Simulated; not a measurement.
# InKRb2F6, a composed functional: a self-consistent calculation at fixed positions

Program: an electronic-structure code (development build), plane waves with its own PAW datasets. The cell is strained, with displaced atoms. It was generated, and needn't be a real material.

## Input

Lengths are in Å, energies in eV and positions fractional. Keys for the starting density, mixing and convergence are left out.

```yaml
crystal:
  lattice:
    - [0.025073, 4.579757, 4.604136]
    - [4.59866, 0.070413, 4.558796]
    - [4.633598, 4.569355, 0.035475]
  atoms:
    - { symbol: In, position: [0.997015, 0.009112, 0.993431] }
    - { symbol: K, position: [0.518051, 0.496682, 0.50305] }
    - { symbol: Rb, position: [0.228818, 0.257691, 0.241835] }
    - { symbol: Rb, position: [0.761252, 0.713746, 0.772081] }
    - { symbol: F, position: [0.244606, 0.220422, 0.765884] }
    - { symbol: F, position: [0.759321, 0.780235, 0.235307] }
    - { symbol: F, position: [0.761581, 0.254205, 0.204679] }
    - { symbol: F, position: [0.216838, 0.760041, 0.770232] }
    - { symbol: F, position: [0.224407, 0.758578, 0.247242] }
    - { symbol: F, position: [0.791274, 0.236733, 0.747467] }
kpoints:
  mp_grid: { grid: [4, 4, 4], shift: [0.0, 0.0, 0.5] }
magnetization:
  spin_polarized: false
scf:
  occupations: { method: fermi_dirac, width: 0.0152 }
  lower_state_search: "off"
hamiltonian:
  pseudopotentials: { kind: paw }
  xc:
    exchange: { pbe: { weight: 1.0, kappa: 0.595, mu: 0.1864 } }
    correlation: pbe
basis:
  ecutwfc: 420
```

## Result

- Free energy: -18419.1313 eV per cell, -1841.9131 eV per atom (its zero depends on the PAW datasets)
- Energy extrapolated to zero smearing: -18419.1313 eV per cell
- Valence electrons: 82
- k-points at the start of the run: 32
- Spin: not polarised

Electrons near each atom are the smooth valence density's integral over a sphere (radii in Å: In 1.40, K 1.40, Rb 1.40, F 0.96). The spheres may overlap, only waves up to 11 Å⁻¹ are summed, and the values aren't ionic charges.

| Atom | Electrons |
|---|---|
| In 1 | 11.58 |
| K 2 | 7.98 |
| Rb 3 | 7.43 |
| Rb 4 | 7.43 |
| F 5 | 6.68 |
| F 6 | 6.68 |
| F 7 | 6.69 |
| F 8 | 6.67 |
| F 9 | 6.66 |
| F 10 | 6.71 |

Long-wave Fourier components of the smooth valence density, as its integral over the cell times exp(-iG·r), in electrons:

| h k l | d, Å | Re | Im |
|---|---|---|---|
| 1 1 1 | 5.326 | 7.22 | 0.80 |
| 1 0 0 | 5.287 | 9.77 | 0.99 |
| 0 0 1 | 5.271 | 8.36 | 0.70 |
| 0 1 0 | 5.217 | 4.90 | -0.85 |
| 0 1 1 | 4.603 | 17.4 | -0.81 |
| 1 1 0 | 4.563 | 17.3 | -2.43 |
| 1 0 1 | 4.538 | 17.3 | 1.93 |
| 1 1 2 | 3.253 | 11.7 | -2.29 |
| 2 1 1 | 3.247 | 11.5 | 2.96 |
| 1 0 -1 | 3.244 | 11.5 | -0.53 |
| 1 2 1 | 3.237 | 11.4 | 0.12 |
| 1 -1 0 | 3.211 | 11.1 | -1.33 |
| 0 1 -1 | 3.190 | 10.6 | -0.77 |
| 1 2 2 | 2.783 | 2.45 | -0.04 |

This state isn't known to be the ground state.
